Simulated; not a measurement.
# CdVO3, a composed functional: a self-consistent calculation at fixed positions

Program: an electronic-structure code (development build), plane waves with its own PAW datasets. The cell is a known structure type with other elements put in, at an estimated volume. It was generated, and needn't be a real material.

## Input

Lengths are in Å, energies in eV and positions fractional. Keys for the starting density, mixing and convergence are left out.

```yaml
crystal:
  lattice:
    - [3.73101843, 0.0, 0.0]
    - [0.0, 3.73101843, 0.0]
    - [0.0, 0.0, 3.9708359]
  atoms:
    - { symbol: Cd, position: [0.0, 0.0, 0.0] }
    - { symbol: V, position: [0.5, 0.5, 0.539], spin: 2.0 }
    - { symbol: O, position: [0.5, 0.5, 0.114] }
    - { symbol: O, position: [0.5, 0.0, 0.617] }
    - { symbol: O, position: [0.0, 0.5, 0.617] }
kpoints:
  mp_grid: { grid: [3, 3, 3], shift: [0, 0, 0] }
magnetization:
  spin_polarized: true
scf:
  occupations: { method: methfessel_paxton, width: 0.1595 }
hamiltonian:
  pseudopotentials: { kind: paw }
  xc: { preset: r2scan0, exx: 0.288 }
basis:
  ecutwfc: 500
```

## Result

The hybrid ran on the mesh above. Its free energy and density were then corrected to a 5×5×5 mesh, by adding the change that an r2SCAN run showed between the two meshes.

- Free energy: -12889.1749 eV per cell, -2577.8350 eV per atom (its zero depends on the PAW datasets)
- Valence electrons: 51
- k-points at the start of the run: 6
- Spin: collinear
- Total spin moment of the cell: about 0.9 μB

Electrons near each atom are the smooth valence density's integral over a sphere (radii in Å: Cd 1.40, V 1.40, O 0.95). The spheres may overlap, only waves up to 11 Å⁻¹ are summed, and the values aren't ionic charges. The spin moments are the program's own, from other spheres that don't overlap.

| Atom | Electrons | Spin moment, μB |
|---|---|---|
| Cd 1 | 18.42 | 0.01 |
| V 2 | 13.89 | 0.72 |
| O 3 | 5.80 | -0.06 |
| O 4 | 5.83 | 0.02 |
| O 5 | 5.83 | 0.02 |

Long-wave Fourier components of the smooth valence density, as the integral over the cell of the density times exp(-iG·r), in electrons:

| h k l | d, Å | Re | Im |
|---|---|---|---|
| 0 0 1 | 3.971 | 2.36 | 5.95 |
| 0 1 0 | 3.731 | 0.86 | 0.00 |
| 1 0 0 | 3.731 | 0.86 | 0.00 |
| 0 1 1 | 2.719 | 16.7 | 1.04 |
| 0 1 -1 | 2.719 | 16.7 | -1.04 |
| 1 0 1 | 2.719 | 16.7 | 1.04 |
| 1 0 -1 | 2.719 | 16.7 | -1.04 |
| 1 1 0 | 2.638 | 15.4 | 0.00 |
| 1 -1 0 | 2.638 | 15.4 | 0.00 |
| 1 1 1 | 2.197 | 12.1 | -5.43 |
| 1 1 -1 | 2.197 | 12.1 | 5.43 |
| 1 -1 1 | 2.197 | 12.1 | -5.43 |
| 1 -1 -1 | 2.197 | 12.1 | 5.43 |
| 0 0 2 | 1.985 | 15.3 | -11.7 |

This state isn't known to be the ground state. The atoms' spin moments are those before the correction to the finer mesh. A hybrid can settle in a wrong state on a partly filled d or f shell, so these values are doubtful.
